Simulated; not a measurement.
# SmO6MoBa2, PBE: a self-consistent calculation at fixed positions

Program: an electronic-structure code (development build), plane waves with its own PAW datasets. The cell is strained, with displaced atoms. It was generated, and needn't be a real material.

## Input

Lengths are in Å, energies in eV and positions fractional. Keys for the starting density, mixing and convergence are left out.

```yaml
crystal:
  lattice:
    - [0.010599, 5.936398, 0.009365]
    - [5.851168, 0.010599, 0.039565]
    - [2.902808, 2.966853, -4.16699]
  atoms:
    - { symbol: Sm, position: [0.505996, 0.493757, 0.013304] }
    - { symbol: O, position: [0.229838, 0.236058, 0.535173] }
    - { symbol: O, position: [0.759823, 0.766718, 0.463692] }
    - { symbol: Mo, position: [0.993304, 0.011489, 0.992382] }
    - { symbol: Ba, position: [0.755805, 0.256452, 0.487471] }
    - { symbol: Ba, position: [0.254584, 0.75321, 0.499846] }
    - { symbol: O, position: [0.221131, 0.200094, 0.013976] }
    - { symbol: O, position: [0.227074, 0.756393, 0.001243] }
    - { symbol: O, position: [0.756389, 0.756845, 0.021773] }
    - { symbol: O, position: [0.767212, 0.254934, 0.997258] }
kpoints:
  mp_grid: { grid: [4, 4, 4], shift: [0.0, 0.5, 0.0] }
magnetization:
  spin_polarized: false
scf:
  occupations: { method: fermi_dirac }
  lower_state_search: "off"
hamiltonian:
  pseudopotentials: { kind: paw }
  xc: pbe
basis:
  ecutwfc: 420
```

## Result

- Free energy: -28511.6983 eV per cell, -2851.1698 eV per atom (its zero depends on the PAW datasets)
- Energy extrapolated to zero smearing: -28511.3205 eV per cell
- Valence electrons: 86
- k-points at the start of the run: 32
- Spin: not polarised

Electrons near each atom are the smooth valence density's integral over a sphere (radii in Å: Sm 1.40, O 0.95, Mo 1.40, Ba 1.40). The spheres may overlap, only waves up to 11 Å⁻¹ are summed, and the values aren't ionic charges.

| Atom | Electrons |
|---|---|
| Sm 1 | 14.14 |
| O 2 | 5.75 |
| O 3 | 5.70 |
| Mo 4 | 13.74 |
| Ba 5 | 7.38 |
| Ba 6 | 7.38 |
| O 7 | 5.75 |
| O 8 | 5.68 |
| O 9 | 5.75 |
| O 10 | 5.77 |

Long-wave Fourier components of the smooth valence density, as its integral over the cell times exp(-iG·r), in electrons:

| h k l | d, Å | Re | Im |
|---|---|---|---|
| 1 0 0 | 4.852 | 2.12 | 1.04 |
| 1 0 1 | 4.837 | 3.09 | 2.37 |
| 0 1 0 | 4.828 | 1.33 | -0.90 |
| 0 1 1 | 4.768 | 1.89 | 0.34 |
| 0 0 1 | 4.191 | 20.8 | -2.10 |
| 1 1 1 | 4.175 | 21.2 | -1.28 |
| 1 -1 0 | 4.160 | 20.5 | -0.53 |
| 1 1 0 | 2.975 | 14.5 | -2.78 |
| 2 0 1 | 2.968 | 14.1 | -0.55 |
| 1 -1 1 | 2.963 | 13.7 | -2.43 |
| 1 -1 -1 | 2.942 | 13.8 | -0.06 |
| 1 1 2 | 2.940 | 14.2 | -1.00 |
| 0 2 1 | 2.925 | 14.2 | -1.73 |
| 0 1 -1 | 2.535 | -2.15 | -1.36 |

This state isn't known to be the ground state.
